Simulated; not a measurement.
# La2Cu2B2, PBE: a self-consistent calculation at fixed positions

Program: an electronic-structure code (development build), plane waves with its own PAW datasets. The cell is a known structure type with other elements put in, at an estimated volume. It was generated, and needn't be a real material.

## Input

Lengths are in Å, energies in eV and positions fractional. Keys for the starting density, mixing and convergence are left out.

```yaml
crystal:
  lattice:
    - [4.093719, 0.0, 0.0]
    - [-2.04686, 3.545266, 0.0]
    - [0.0, 0.0, 7.826538]
  atoms:
    - { symbol: La, position: [0.0, 0.0, 0.0] }
    - { symbol: La, position: [0.0, 0.0, 0.5] }
    - { symbol: Cu, position: [0.3333, 0.6667, 0.25] }
    - { symbol: Cu, position: [0.6666, 0.3333, 0.75] }
    - { symbol: B, position: [0.3333, 0.6667, 0.75] }
    - { symbol: B, position: [0.6666, 0.3333, 0.25] }
kpoints:
  mp_grid: { grid: [5, 5, 3], shift: [0.0, 0.0, 0.5] }
magnetization:
  spin_polarized: false
scf:
  occupations: { method: fermi_dirac }
  lower_state_search: "off"
hamiltonian:
  pseudopotentials: { kind: paw }
  xc: pbe
basis:
  ecutwfc: 420
```

## Result

- Free energy: -26062.0389 eV per cell, -4343.6732 eV per atom (its zero depends on the PAW datasets)
- Energy extrapolated to zero smearing: -26061.9195 eV per cell
- Valence electrons: 66
- k-points at the start of the run: 18
- Spin: not polarised

Electrons near each atom are the smooth valence density's integral over a sphere (radii in Å: La 1.40, Cu 1.40, B 1.15). The spheres may overlap, only waves up to 11 Å⁻¹ are summed, and the values aren't ionic charges.

| Atom | Electrons |
|---|---|
| La 1 | 8.21 |
| La 2 | 8.21 |
| Cu 3 | 18.56 |
| Cu 4 | 18.56 |
| B 5 | 2.48 |
| B 6 | 2.48 |

Long-wave Fourier components of the smooth valence density, as its integral over the cell times exp(-iG·r), in electrons:

| h k l | d, Å | Re | Im |
|---|---|---|---|
| 0 0 2 | 3.913 | -24.5 | 0.00 |
| 0 1 0 | 3.545 | -7.01 | 0.00 |
| 1 -1 0 | 3.545 | -7.02 | -0.01 |
| 1 0 0 | 3.545 | -7.02 | -0.01 |
| 0 1 1 | 3.229 | 23.3 | 0.00 |
| 0 1 -1 | 3.229 | -23.3 | 0.00 |
| 1 0 1 | 3.229 | -23.3 | -0.01 |
| 1 0 -1 | 3.229 | 23.3 | 0.01 |
| 1 -1 1 | 3.229 | 23.3 | 0.01 |
| 1 -1 -1 | 3.229 | -23.3 | -0.01 |
| 0 1 2 | 2.627 | 20.8 | 0.00 |
| 0 1 -2 | 2.627 | 20.8 | 0.00 |
| 1 0 2 | 2.627 | 20.8 | 0.00 |
| 1 0 -2 | 2.627 | 20.8 | 0.00 |

This state isn't known to be the ground state.
